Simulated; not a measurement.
# Zr4Pd11Au, PBE: a self-consistent calculation at fixed positions

Program: an electronic-structure code (development build), plane waves with its own PAW datasets. The cell is a crystal's, with a point defect. It was generated, and needn't be a real material.

## Input

Lengths are in Å, energies in eV and positions fractional. Keys for the starting density, mixing and convergence are left out.

```yaml
crystal:
  lattice:
    - [2.987939, 5.043213, 0.199267]
    - [-2.69447, 4.873778, 0.097878]
    - [0.166844, 0.282311, 9.519879]
  atoms:
    - { symbol: Zr, position: [0.988815, 0.020684, 0.992261] }
    - { symbol: Zr, position: [0.996238, 0.018292, 0.502283] }
    - { symbol: Zr, position: [0.327071, 0.34538, 0.254448] }
    - { symbol: Zr, position: [0.656687, 0.673428, 0.739775] }
    - { symbol: Pd, position: [0.847471, 0.841692, 0.238016] }
    - { symbol: Au, position: [0.169714, 0.660819, 0.748555] }
    - { symbol: Pd, position: [0.3213, 0.82949, 0.251715] }
    - { symbol: Pd, position: [0.175118, 0.144527, 0.742505] }
    - { symbol: Pd, position: [0.830806, 0.324192, 0.245138] }
    - { symbol: Pd, position: [0.664269, 0.153434, 0.75531] }
    - { symbol: Pd, position: [0.518917, 0.484838, 0.998351] }
    - { symbol: Pd, position: [0.510093, 0.001022, 0.501506] }
    - { symbol: Pd, position: [0.993387, 0.498529, 0.998244] }
    - { symbol: Pd, position: [0.510887, 0.490989, 0.50098] }
    - { symbol: Pd, position: [0.516488, 0.978502, 0.993935] }
    - { symbol: Pd, position: [0.999033, 0.492048, 0.508195] }
kpoints:
  mp_grid: { grid: [4, 4, 2], shift: [0.0, 0.0, 0.0] }
magnetization:
  spin_polarized: false
scf:
  occupations: { method: fermi_dirac }
  lower_state_search: "off"
hamiltonian:
  pseudopotentials: { kind: paw }
  xc: pbe
basis:
  ecutwfc: 420
```

## Result

- Free energy: -106597.5720 eV per cell, -6662.3483 eV per atom (its zero depends on the PAW datasets)
- Energy extrapolated to zero smearing: -106597.4875 eV per cell
- Valence electrons: 265
- k-points at the start of the run: 20
- Spin: not polarised

Electrons near each atom are the smooth valence density's integral over a sphere (radii in Å: Zr 1.40, Pd 1.40, Au 1.40). The spheres may overlap, only waves up to 11 Å⁻¹ are summed, and the values aren't ionic charges.

| Atom | Electrons |
|---|---|
| Zr 1 | 10.07 |
| Zr 2 | 10.04 |
| Zr 3 | 9.97 |
| Zr 4 | 10.07 |
| Pd 5 | 17.37 |
| Au 6 | 18.00 |
| Pd 7 | 17.36 |
| Pd 8 | 17.44 |
| Pd 9 | 17.39 |
| Pd 10 | 17.43 |
| Pd 11 | 17.39 |
| Pd 12 | 17.38 |
| Pd 13 | 17.37 |
| Pd 14 | 17.38 |
| Pd 15 | 17.36 |
| Pd 16 | 17.41 |

Long-wave Fourier components of the smooth valence density, as its integral over the cell times exp(-iG·r), in electrons:

| h k l | d, Å | Re | Im |
|---|---|---|---|
| 0 0 1 | 9.503 | 0.23 | 3.70 |
| 1 0 0 | 5.048 | -5.16 | 4.30 |
| 1 1 0 | 4.946 | -1.77 | 0.12 |
| 0 1 0 | 4.802 | -3.43 | -1.51 |
| 0 0 2 | 4.752 | -0.25 | -3.79 |
| 1 0 1 | 4.571 | 11.6 | 1.58 |
| 1 1 1 | 4.495 | -8.47 | -4.48 |
| 1 0 -1 | 4.354 | -9.95 | 7.52 |
| 0 1 1 | 4.287 | 9.08 | 3.89 |
| 1 1 -1 | 4.286 | 9.41 | 5.78 |
| 0 1 -1 | 4.285 | -8.17 | 0.22 |
| 1 0 2 | 3.566 | -17.4 | 4.31 |
| 1 1 2 | 3.530 | -23.4 | -2.47 |
| 0 1 2 | 3.378 | -19.3 | -2.43 |

This state isn't known to be the ground state.
